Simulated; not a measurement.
# P2I4, r2SCAN: a self-consistent calculation at fixed positions

Program: an electronic-structure code (development build), plane waves with its own PAW datasets. The cell is a slab in vacuum. It was generated, and needn't be a real material.

## Input

Lengths are in Å, energies in eV and positions fractional. Keys for the starting density, mixing and convergence are left out.

```yaml
crystal:
  lattice:
    - [7.370953, 0.0, 0.0]
    - [-0.191285, -7.531557, 0.0]
    - [0.0, 0.0, 18.93412802]
  atoms:
    - { symbol: P, position: [0.119458, 0.014843, 0.55107518] }
    - { symbol: P, position: [0.093746, 0.821897, 0.44892482] }
    - { symbol: I, position: [0.781783, 0.101623, 0.53049975] }
    - { symbol: I, position: [0.406282, 0.723156, 0.46311898] }
    - { symbol: I, position: [0.28146, 0.229245, 0.49657632] }
    - { symbol: I, position: [0.919052, 0.592325, 0.50421015] }
kpoints:
  mp_grid: { grid: [3, 3, 1], shift: [0.0, 0.5, 0.0] }
magnetization:
  spin_polarized: false
scf:
  occupations: { method: fermi_dirac, width: 0.1095 }
  lower_state_search: "off"
hamiltonian:
  pseudopotentials: { kind: paw }
  xc: r2scan
efield:
  axis: 3
  dipole_correction: true
basis:
  ecutwfc: 500
```

## Result

- Free energy: -31630.0087 eV per cell, -5271.6681 eV per atom (its zero depends on the PAW datasets)
- Energy extrapolated to zero smearing: -31630.0087 eV per cell
- Valence electrons: 78
- k-points at the start of the run: 5
- Spin: not polarised

Electrons near each atom are the smooth valence density's integral over a sphere (radii in Å: P 1.39, I 1.40). The spheres may overlap, only waves up to 11 Å⁻¹ are summed, and the values aren't ionic charges.

| Atom | Electrons |
|---|---|
| P 1 | 4.51 |
| P 2 | 4.46 |
| I 3 | 15.05 |
| I 4 | 15.10 |
| I 5 | 15.22 |
| I 6 | 15.14 |

Long-wave Fourier components of the smooth valence density, as its integral over the cell times exp(-iG·r), in electrons:

| h k l | d, Å | Re | Im |
|---|---|---|---|
| 0 0 1 | 18.934 | -75.4 | -0.57 |
| 0 0 2 | 9.467 | 68.1 | 1.00 |
| 0 1 0 | 7.532 | 4.93 | 2.58 |
| 1 0 0 | 7.369 | 7.14 | -6.08 |
| 0 1 1 | 6.998 | 1.55 | 1.14 |
| 0 1 -1 | 6.998 | -10.2 | -5.33 |
| 1 0 1 | 6.867 | -12.0 | 9.47 |
| 1 0 -1 | 6.867 | -1.80 | 1.99 |
| 0 0 3 | 6.311 | -57.7 | -1.20 |
| 0 1 2 | 5.894 | -8.10 | -5.19 |
| 0 1 -2 | 5.894 | 13.5 | 6.74 |
| 1 0 2 | 5.815 | 15.9 | -11.8 |
| 1 0 -2 | 5.815 | -3.26 | 2.21 |
| 1 -1 0 | 5.335 | -2.73 | 3.16 |

This state isn't known to be the ground state.
